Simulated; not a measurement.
# Ba4Cu2O6, r2SCAN +U: a self-consistent calculation at fixed positions

Program: an electronic-structure code (development build), plane waves with its own PAW datasets. The cell is a known structure type with other elements put in, at an estimated volume. It was generated, and needn't be a real material.

## Input

Lengths are in Å, energies in eV and positions fractional. Keys for the starting density, mixing and convergence are left out.

```yaml
crystal:
  lattice:
    - [0.0, 0.0, 7.55053138]
    - [0.0, -4.01519326, 0.0]
    - [6.56159246, 2.00759663, -1.88763235]
  atoms:
    - { symbol: Ba, position: [0.17695, 0.3539, 0.7078] }
    - { symbol: Ba, position: [0.67695, 0.3539, 0.7078] }
    - { symbol: Ba, position: [0.32305, 0.6461, 0.2922] }
    - { symbol: Ba, position: [0.82305, 0.6461, 0.2922] }
    - { symbol: Cu, position: [0.0, 0.0, 0.0] }
    - { symbol: Cu, position: [0.5, 0.0, 0.0] }
    - { symbol: O, position: [0.0, 0.5, 0.0] }
    - { symbol: O, position: [0.5, 0.5, 0.0] }
    - { symbol: O, position: [0.07595, 0.1519, 0.3038] }
    - { symbol: O, position: [0.57595, 0.1519, 0.3038] }
    - { symbol: O, position: [0.42405, 0.8481, 0.6962] }
    - { symbol: O, position: [0.92405, 0.8481, 0.6962] }
  symmetry: { detect: false, time_reversal: true }
kpoints:
  mp_grid: { grid: [3, 5, 3], shift: [0.5, 0.0, 0.5] }
magnetization:
  spin_polarized: true
scf:
  occupations: { method: fermi_dirac }
  lower_state_search: "off"
hamiltonian:
  pseudopotentials: { kind: paw }
  xc: r2scan
  hubbard: { projectors: atomic, sites: [{ species: Cu, l: d, u_eff: 1.79 }] }
basis:
  ecutwfc: 500
```

## Result

- Free energy: -40541.5799 eV per cell, -3378.4650 eV per atom (its zero depends on the PAW datasets)
- Energy extrapolated to zero smearing: -40541.5467 eV per cell
- Valence electrons: 114
- k-points at the start of the run: 23
- Spin: collinear
- Total spin moment of the cell: about -0.4 μB

Electrons near each atom are the smooth valence density's integral over a sphere (radii in Å: Ba 1.40, Cu 1.40, O 0.95). The spheres may overlap, only waves up to 11 Å⁻¹ are summed, and the values aren't ionic charges. The spin moments are the program's own, from other spheres that don't overlap.

| Atom | Electrons | Spin moment, μB |
|---|---|---|
| Ba 1 | 7.44 | 0.00 |
| Ba 2 | 7.44 | 0.00 |
| Ba 3 | 7.44 | 0.00 |
| Ba 4 | 7.44 | 0.00 |
| Cu 5 | 18.90 | -0.11 |
| Cu 6 | 18.90 | -0.11 |
| O 7 | 5.68 | -0.03 |
| O 8 | 5.68 | -0.03 |
| O 9 | 5.65 | -0.02 |
| O 10 | 5.65 | -0.02 |
| O 11 | 5.65 | -0.02 |
| O 12 | 5.65 | -0.02 |

Long-wave Fourier components of the smooth valence density, as its integral over the cell times exp(-iG·r), in electrons:

| h k l | d, Å | Re | Im |
|---|---|---|---|
| 0 0 1 | 6.562 | 31.2 | 0.00 |
| 0 1 0 | 3.840 | 21.1 | 0.00 |
| 0 1 -1 | 3.840 | 21.1 | 0.00 |
| 2 0 0 | 3.628 | 41.8 | 0.00 |
| 2 0 -1 | 3.628 | 41.8 | 0.00 |
| 0 0 2 | 3.281 | 10.4 | 0.00 |
| 0 1 1 | 2.958 | 14.7 | 0.00 |
| 0 1 -2 | 2.958 | 14.7 | 0.00 |
| 2 0 1 | 2.858 | 31.7 | 0.00 |
| 2 0 -2 | 2.858 | 31.7 | 0.00 |
| 2 1 -1 | 2.750 | 48.1 | 0.00 |
| 2 -1 0 | 2.750 | 48.1 | 0.00 |
| 2 1 0 | 2.537 | 10.8 | 0.00 |
| 2 -1 1 | 2.537 | 10.8 | 0.00 |

This state isn't known to be the ground state.
